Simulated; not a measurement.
# K2OsBr6, a composed functional: a self-consistent calculation at fixed positions

Program: an electronic-structure code (development build), plane waves with its own PAW datasets. The cell matches entry 1011312 of the Crystallography Open Database, at 1.037 times its volume per atom.

## Input

Lengths are in Å, energies in eV and positions fractional. Keys for the starting density, mixing and convergence are left out.

```yaml
crystal:
  lattice:
    - [0.0, 5.212453, 5.212453]
    - [5.212453, 0.0, 5.212453]
    - [5.212453, 5.212453, 0.0]
  atoms:
    - { symbol: K, position: [0.25, 0.25, 0.25] }
    - { symbol: K, position: [0.75, 0.75, 0.75] }
    - { symbol: Os, position: [0.0, 0.0, 0.0] }
    - { symbol: Br, position: [0.756, 0.244, 0.244] }
    - { symbol: Br, position: [0.244, 0.756, 0.244] }
    - { symbol: Br, position: [0.244, 0.756, 0.756] }
    - { symbol: Br, position: [0.756, 0.244, 0.756] }
    - { symbol: Br, position: [0.244, 0.244, 0.756] }
    - { symbol: Br, position: [0.756, 0.756, 0.244] }
kpoints:
  mp_grid: { grid: [3, 3, 3], shift: [0.0, 0.0, 0.0] }
magnetization:
  spin_polarized: false
scf:
  occupations: { method: cold, width: 0.0728 }
  lower_state_search: "off"
hamiltonian:
  pseudopotentials: { kind: paw }
  xc:
    exchange: { pbe: { weight: 1.0, kappa: 1.086, mu: 0.1047 } }
    correlation: lyp
basis:
  ecutwfc: 420
```

## Result

- Free energy: -30537.7990 eV per cell, -3393.0888 eV per atom (its zero depends on the PAW datasets)
- Energy extrapolated to zero smearing: -30537.7897 eV per cell
- Valence electrons: 76
- k-points at the start of the run: 4
- Spin: not polarised

Electrons near each atom are the smooth valence density's integral over a sphere (radii in Å: K 1.40, Os 1.40, Br 1.40). The spheres may overlap, only waves up to 11 Å⁻¹ are summed, and the values aren't ionic charges.

| Atom | Electrons |
|---|---|
| K 1 | 7.77 |
| K 2 | 7.77 |
| Os 3 | 14.60 |
| Br 4 | 6.06 |
| Br 5 | 6.06 |
| Br 6 | 6.06 |
| Br 7 | 6.06 |
| Br 8 | 6.06 |
| Br 9 | 6.06 |

Long-wave Fourier components of the smooth valence density, as its integral over the cell times exp(-iG·r), in electrons:

| h k l | d, Å | Re | Im |
|---|---|---|---|
| 0 0 1 | 6.019 | 14.9 | 0.00 |
| 0 1 0 | 6.019 | 14.9 | 0.00 |
| 1 0 0 | 6.019 | 14.9 | 0.00 |
| 1 1 1 | 6.019 | 14.9 | 0.00 |
| 0 1 1 | 5.213 | 9.32 | 0.00 |
| 1 0 1 | 5.213 | 9.32 | 0.00 |
| 1 1 0 | 5.213 | 9.32 | 0.00 |
| 1 2 1 | 3.686 | 14.6 | 0.00 |
| 2 1 1 | 3.686 | 14.6 | 0.00 |
| 0 1 -1 | 3.686 | 14.6 | 0.00 |
| 1 0 -1 | 3.686 | 14.6 | 0.00 |
| 1 1 2 | 3.686 | 14.6 | 0.00 |
| 1 -1 0 | 3.686 | 14.6 | 0.00 |
| 0 1 2 | 3.143 | 9.18 | 0.00 |

This state isn't known to be the ground state.
